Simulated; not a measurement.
# Cs2Cl4Ag2, PBE: a self-consistent calculation at fixed positions

Program: an electronic-structure code (development build), plane waves with its own PAW datasets. The cell is disordered. It was generated, and needn't be a real material.

## Input

Lengths are in Å, energies in eV and positions fractional. Keys for the starting density, mixing and convergence are left out.

```yaml
crystal:
  lattice:
    - [5.810509, 0.627997, 1.567048]
    - [-0.52874, 6.845678, 0.338819]
    - [0.419141, -0.990659, 6.713586]
  atoms:
    - { symbol: Cs, position: [0.976809, 0.428022, 0.633202] }
    - { symbol: Cs, position: [0.559272, 0.670959, 0.237085] }
    - { symbol: Cl, position: [0.100392, 0.932706, 0.67403] }
    - { symbol: Cl, position: [0.121665, 0.489616, 0.079541] }
    - { symbol: Ag, position: [0.567576, 0.118051, 0.980152] }
    - { symbol: Ag, position: [0.518336, 0.135406, 0.55211] }
    - { symbol: Cl, position: [0.526923, 0.776421, 0.745037] }
    - { symbol: Cl, position: [0.861484, 0.226792, 0.203635] }
kpoints:
  mp_grid: { grid: [3, 3, 3], shift: [0.5, 0.0, 0.5] }
magnetization:
  spin_polarized: false
scf:
  occupations: { method: fermi_dirac }
  lower_state_search: "off"
hamiltonian:
  pseudopotentials: { kind: paw }
  xc: pbe
basis:
  ecutwfc: 420
```

## Result

- Free energy: -30846.5348 eV per cell, -3855.8169 eV per atom (its zero depends on the PAW datasets)
- Energy extrapolated to zero smearing: -30846.5299 eV per cell
- Valence electrons: 84
- k-points at the start of the run: 14
- Spin: not polarised

Electrons near each atom are the smooth valence density's integral over a sphere (radii in Å: Cs 1.40, Cl 1.28, Ag 1.40). The spheres may overlap, only waves up to 11 Å⁻¹ are summed, and the values aren't ionic charges.

| Atom | Electrons |
|---|---|
| Cs 1 | 6.69 |
| Cs 2 | 6.69 |
| Cl 3 | 6.14 |
| Cl 4 | 6.20 |
| Ag 5 | 17.76 |
| Ag 6 | 17.80 |
| Cl 7 | 6.16 |
| Cl 8 | 6.13 |

Long-wave Fourier components of the smooth valence density, as its integral over the cell times exp(-iG·r), in electrons:

| h k l | d, Å | Re | Im |
|---|---|---|---|
| 0 1 0 | 6.819 | 16.1 | -19.3 |
| 0 0 1 | 6.440 | 0.91 | 8.79 |
| 1 0 0 | 5.756 | -24.3 | 9.91 |
| 1 0 1 | 5.144 | 3.25 | -0.42 |
| 0 1 -1 | 4.989 | -1.38 | -11.5 |
| 1 1 0 | 4.574 | -14.8 | 13.6 |
| 0 1 1 | 4.426 | -2.89 | 10.3 |
| 1 -1 0 | 4.241 | -30.9 | -2.11 |
| 1 -1 1 | 4.161 | 4.77 | 4.86 |
| 1 1 1 | 4.054 | -3.08 | -0.40 |
| 1 0 -1 | 3.758 | -3.82 | 7.96 |
| 1 1 -1 | 3.472 | 3.99 | 11.1 |
| 0 2 0 | 3.410 | -1.30 | -23.7 |
| 1 0 2 | 3.268 | -20.2 | -2.12 |

This state isn't known to be the ground state.
